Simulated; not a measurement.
# P2Be2Li2, r2SCANh: a self-consistent calculation at fixed positions

Program: an electronic-structure code (development build), plane waves with its own PAW datasets. The cell is a crystal's, with a point defect. It was generated, and needn't be a real material.

## Input

Lengths are in Å, energies in eV and positions fractional. Keys for the starting density, mixing and convergence are left out.

```yaml
crystal:
  lattice:
    - [3.647542, 0.138879, 0.007557]
    - [0.138879, 3.586477, 0.062958]
    - [0.012602, 0.104993, 6.225896]
  atoms:
    - { symbol: P, position: [0.039425, 0.058182, 0.972803] }
    - { symbol: Be, position: [0.536742, 0.53752, 0.990453] }
    - { symbol: Li, position: [0.444752, 0.026473, 0.673269] }
    - { symbol: Li, position: [0.975896, 0.432979, 0.338187] }
    - { symbol: Be, position: [0.564384, 0.078432, 0.185935] }
    - { symbol: P, position: [0.968734, 0.485192, 0.788146] }
kpoints:
  mp_grid: { grid: [3, 3, 2], shift: [0, 0, 0] }
magnetization:
  spin_polarized: false
scf:
  occupations: { method: gaussian, width: 0.2246 }
hamiltonian:
  pseudopotentials: { kind: paw }
  xc: r2scanh
basis:
  ecutwfc: 500
```

## Result

The hybrid ran on the mesh above. Its free energy and density were then corrected to a 5×5×3 mesh, by adding the change that an r2SCAN run showed between the two meshes.

- Free energy: -2113.2605 eV per cell, -352.2101 eV per atom (its zero depends on the PAW datasets)
- Valence electrons: 20
- k-points at the start of the run: 10
- Spin: not polarised

Electrons near each atom are the smooth valence density's integral over a sphere (radii in Å: P 1.39, Be 1.31, Li 1.40). The spheres may overlap, only waves up to 11 Å⁻¹ are summed, and the values aren't ionic charges.

| Atom | Electrons |
|---|---|
| P 1 | 5.31 |
| Be 2 | 2.28 |
| Li 3 | 2.88 |
| Li 4 | 2.69 |
| Be 5 | 2.03 |
| P 6 | 5.30 |

Long-wave Fourier components of the smooth valence density, as the integral over the cell of the density times exp(-iG·r), in electrons:

| h k l | d, Å | Re | Im |
|---|---|---|---|
| 0 0 1 | 6.223 | 4.34 | 3.23 |
| 1 0 0 | 3.639 | 3.28 | 0.12 |
| 0 1 0 | 3.577 | -0.15 | -2.55 |
| 0 1 1 | 3.148 | 0.57 | 0.75 |
| 1 0 1 | 3.144 | 2.09 | -0.30 |
| 1 0 -1 | 3.139 | 0.52 | 0.39 |
| 0 0 2 | 3.111 | -1.67 | 1.34 |
| 0 1 -1 | 3.056 | 1.26 | -1.19 |
| 1 1 0 | 2.655 | -3.18 | -2.34 |
| 1 1 1 | 2.466 | 2.42 | -1.15 |
| 1 -1 0 | 2.459 | -3.00 | -0.35 |
| 1 1 -1 | 2.418 | 1.98 | 0.82 |
| 0 1 2 | 2.388 | 1.49 | -2.61 |
| 1 0 2 | 2.368 | -0.53 | 3.46 |

This state isn't known to be the ground state.
